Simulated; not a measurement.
# PdHgCl6Cs2, r2SCAN +U: a self-consistent calculation at fixed positions

Program: an electronic-structure code (development build), plane waves with its own PAW datasets. The cell is strained, with displaced atoms. It was generated, and needn't be a real material.

## Input

Lengths are in Å, energies in eV and positions fractional. Keys for the starting density, mixing and convergence are left out.

```yaml
crystal:
  lattice:
    - [-0.100755, 7.734041, -0.126902]
    - [7.58949, -0.100755, -0.138126]
    - [3.845416, 3.90948, -5.288706]
  atoms:
    - { symbol: Pd, position: [0.011722, 0.987792, 0.005205] }
    - { symbol: Hg, position: [0.484988, 0.491713, 0.028622] }
    - { symbol: Cl, position: [0.307357, 0.298279, 0.412904] }
    - { symbol: Cl, position: [0.705167, 0.720554, 0.572571] }
    - { symbol: Cs, position: [0.743002, 0.261389, 0.495336] }
    - { symbol: Cs, position: [0.249388, 0.75928, 0.481527] }
    - { symbol: Cl, position: [0.227071, 0.231618, 0.990049] }
    - { symbol: Cl, position: [0.229407, 0.785659, 0.974973] }
    - { symbol: Cl, position: [0.795385, 0.788849, 0.98586] }
    - { symbol: Cl, position: [0.776241, 0.20593, 0.996836] }
kpoints:
  mp_grid: { grid: [3, 3, 4], shift: [0.5, 0.0, 0.5] }
magnetization:
  spin_polarized: false
scf:
  occupations: { method: fermi_dirac }
  lower_state_search: "off"
hamiltonian:
  pseudopotentials: { kind: paw }
  xc: r2scan
  hubbard:
    projectors: all-electron-ortho-atomic
    sites: [{ species: Pd, l: d, u: 4.17, j: 0.89 }]
basis:
  ecutwfc: 500
```

## Result

- Free energy: -38698.1846 eV per cell, -3869.8185 eV per atom (its zero depends on the PAW datasets)
- Energy extrapolated to zero smearing: -38698.1845 eV per cell
- Valence electrons: 98
- k-points at the start of the run: 18
- Spin: not polarised

Electrons near each atom are the smooth valence density's integral over a sphere (radii in Å: Pd 1.40, Hg 1.40, Cl 1.28, Cs 1.40). The spheres may overlap, only waves up to 11 Å⁻¹ are summed, and the values aren't ionic charges.

| Atom | Electrons |
|---|---|
| Pd 1 | 17.27 |
| Hg 2 | 18.96 |
| Cl 3 | 6.64 |
| Cl 4 | 6.24 |
| Cs 5 | 6.67 |
| Cs 6 | 6.67 |
| Cl 7 | 6.22 |
| Cl 8 | 6.25 |
| Cl 9 | 6.23 |
| Cl 10 | 6.18 |

Eigenvalues of the Hubbard occupation matrices (for one spin):

- Pd 1 4d: 0.55 0.97 0.99 0.99 0.99

Long-wave Fourier components of the smooth valence density, as its integral over the cell times exp(-iG·r), in electrons:

| h k l | d, Å | Re | Im |
|---|---|---|---|
| 1 0 1 | 6.289 | 1.01 | -0.07 |
| 0 1 1 | 6.223 | 0.40 | 3.18 |
| 1 0 0 | 6.080 | -1.17 | -2.81 |
| 0 1 0 | 5.998 | 0.64 | 0.43 |
| 1 -1 0 | 5.488 | 32.3 | -2.08 |
| 1 1 1 | 5.340 | 32.2 | -0.27 |
| 0 0 1 | 5.151 | 32.4 | -2.91 |
| 2 0 1 | 3.864 | 28.8 | -1.44 |
| 1 1 2 | 3.807 | 28.5 | -1.41 |
| 0 2 1 | 3.792 | 28.7 | -1.36 |
| 1 -1 -1 | 3.761 | 28.9 | 2.34 |
| 1 -1 1 | 3.751 | 28.6 | -3.33 |
| 1 1 0 | 3.616 | 28.6 | 3.66 |
| 2 -1 1 | 3.312 | -5.00 | -2.76 |

This state isn't known to be the ground state.
